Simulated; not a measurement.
# Zn6As4, PBE: a self-consistent calculation at fixed positions

Program: an electronic-structure code (development build), plane waves with its own PAW datasets. The cell is strained, with displaced atoms. It was generated, and needn't be a real material.

## Input

Lengths are in Å, energies in eV and positions fractional. Keys for the starting density, mixing and convergence are left out.

```yaml
crystal:
  lattice:
    - [5.74325, 0.000287, 0.001006]
    - [0.000287, 5.743086, 0.001065]
    - [0.001006, 0.001065, 5.740768]
  atoms:
    - { symbol: Zn, position: [0.009191, 0.499627, 0.48868] }
    - { symbol: Zn, position: [0.958937, 0.530724, 0.970582] }
    - { symbol: Zn, position: [0.499073, 0.000704, 0.526772] }
    - { symbol: Zn, position: [0.00402, 0.97808, 0.475466] }
    - { symbol: Zn, position: [0.480627, 0.006068, 0.005949] }
    - { symbol: Zn, position: [0.49114, 0.498463, 0.99627] }
    - { symbol: As, position: [0.23626, 0.249076, 0.225722] }
    - { symbol: As, position: [0.253262, 0.754954, 0.776079] }
    - { symbol: As, position: [0.781683, 0.780942, 0.275896] }
    - { symbol: As, position: [0.763889, 0.239492, 0.732274] }
kpoints:
  mp_grid: { grid: [3, 3, 3], shift: [0.5, 0.5, 0.5] }
magnetization:
  spin_polarized: false
scf:
  occupations: { method: fermi_dirac }
  lower_state_search: "off"
hamiltonian:
  pseudopotentials: { kind: paw }
  xc: pbe
basis:
  ecutwfc: 420
```

## Result

- Free energy: -39336.8629 eV per cell, -3933.6863 eV per atom (its zero depends on the PAW datasets)
- Energy extrapolated to zero smearing: -39336.8238 eV per cell
- Valence electrons: 132
- k-points at the start of the run: 14
- Spin: not polarised

Electrons near each atom are the smooth valence density's integral over a sphere (radii in Å: Zn 1.40, As 1.40). The spheres may overlap, only waves up to 11 Å⁻¹ are summed, and the values aren't ionic charges.

| Atom | Electrons |
|---|---|
| Zn 1 | 11.40 |
| Zn 2 | 11.44 |
| Zn 3 | 11.41 |
| Zn 4 | 11.76 |
| Zn 5 | 11.44 |
| Zn 6 | 11.35 |
| As 7 | 14.28 |
| As 8 | 14.37 |
| As 9 | 14.55 |
| As 10 | 14.28 |

Long-wave Fourier components of the smooth valence density, as its integral over the cell times exp(-iG·r), in electrons:

| h k l | d, Å | Re | Im |
|---|---|---|---|
| 1 0 0 | 5.743 | 4.37 | -0.36 |
| 0 1 0 | 5.743 | 4.01 | 2.68 |
| 0 0 1 | 5.741 | 0.65 | 1.25 |
| 1 1 0 | 4.061 | -18.2 | 3.42 |
| 1 0 1 | 4.061 | -20.6 | -9.91 |
| 0 1 1 | 4.061 | -19.2 | -3.02 |
| 1 -1 0 | 4.061 | -18.0 | -3.78 |
| 1 0 -1 | 4.059 | -19.1 | -0.93 |
| 0 1 -1 | 4.059 | -18.5 | 2.34 |
| 1 1 1 | 3.316 | 4.90 | 35.2 |
| 1 -1 -1 | 3.315 | 0.75 | 41.6 |
| 1 -1 1 | 3.315 | 0.22 | -49.3 |
| 1 1 -1 | 3.315 | -3.40 | -41.4 |
| 2 0 0 | 2.872 | 9.77 | 9.99 |

This state isn't known to be the ground state.
